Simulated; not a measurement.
# Hg2Ti2O6, a composed functional: a self-consistent calculation at fixed positions

Program: an electronic-structure code (development build), plane waves with its own PAW datasets. The cell is a known structure type with other elements put in, at an estimated volume. It was generated, and needn't be a real material.

## Input

Lengths are in Å, energies in eV and positions fractional. Keys for the starting density, mixing and convergence are left out.

```yaml
crystal:
  lattice:
    - [2.374229, -1.750435, -4.362067]
    - [0.0, 2.94974, -4.362067]
    - [3.465272, 1.750435, 4.362067]
  atoms:
    - { symbol: Hg, position: [0.342, 0.342, 0.026] }
    - { symbol: Hg, position: [0.658, 0.658, 0.974] }
    - { symbol: Ti, position: [0.156, 0.156, 0.468] }
    - { symbol: Ti, position: [0.844, 0.844, 0.532] }
    - { symbol: O, position: [0.54, 0.97, 0.77] }
    - { symbol: O, position: [0.26, 0.54, 0.77] }
    - { symbol: O, position: [0.97, 0.26, 0.77] }
    - { symbol: O, position: [0.46, 0.03, 0.23] }
    - { symbol: O, position: [0.74, 0.46, 0.23] }
    - { symbol: O, position: [0.03, 0.74, 0.23] }
kpoints:
  mp_grid: { grid: [4, 4, 4], shift: [0.0, 0.0, 0.0] }
magnetization:
  spin_polarized: false
scf:
  occupations: { method: tetrahedron }
  lower_state_search: "off"
hamiltonian:
  pseudopotentials: { kind: paw }
  xc: { exchange: { rpw86: 0.13, slater: 0.87 }, correlation: lyp }
basis:
  ecutwfc: 420
```

## Result

- Free energy: -35132.1857 eV per cell, -3513.2186 eV per atom (its zero depends on the PAW datasets)
- Valence electrons: 100
- k-points at the start of the run: 14
- Spin: not polarised

Electrons near each atom are the smooth valence density's integral over a sphere (radii in Å: Hg 1.40, Ti 1.40, O 0.95). The spheres may overlap, only waves up to 11 Å⁻¹ are summed, and the values aren't ionic charges.

| Atom | Electrons |
|---|---|
| Hg 1 | 19.43 |
| Hg 2 | 19.43 |
| Ti 3 | 10.93 |
| Ti 4 | 10.93 |
| O 5 | 5.68 |
| O 6 | 5.68 |
| O 7 | 5.68 |
| O 8 | 5.68 |
| O 9 | 5.68 |
| O 10 | 5.68 |

Long-wave Fourier components of the smooth valence density, as the integral over the cell of the density times exp(-iG·r), in electrons:

| h k l | d, Å | Re | Im |
|---|---|---|---|
| 0 0 1 | 4.986 | 17.8 | 0.00 |
| 0 1 0 | 4.362 | -7.58 | 0.00 |
| 1 1 -1 | 4.362 | -7.58 | 0.00 |
| 1 0 0 | 4.362 | -7.58 | 0.00 |
| 0 1 -1 | 3.893 | -24.0 | 0.00 |
| 1 1 0 | 3.893 | -24.0 | 0.00 |
| 1 0 -1 | 3.893 | -24.0 | 0.00 |
| 0 1 1 | 2.892 | -21.3 | 0.00 |
| 1 1 -2 | 2.892 | -21.3 | 0.00 |
| 1 0 1 | 2.892 | -21.3 | 0.00 |
| 1 2 -1 | 2.633 | 24.2 | 0.00 |
| 1 -1 0 | 2.633 | 24.2 | 0.00 |
| 2 1 -1 | 2.633 | 24.2 | 0.00 |
| 0 1 -2 | 2.501 | -3.50 | 0.00 |

This state isn't known to be the ground state.
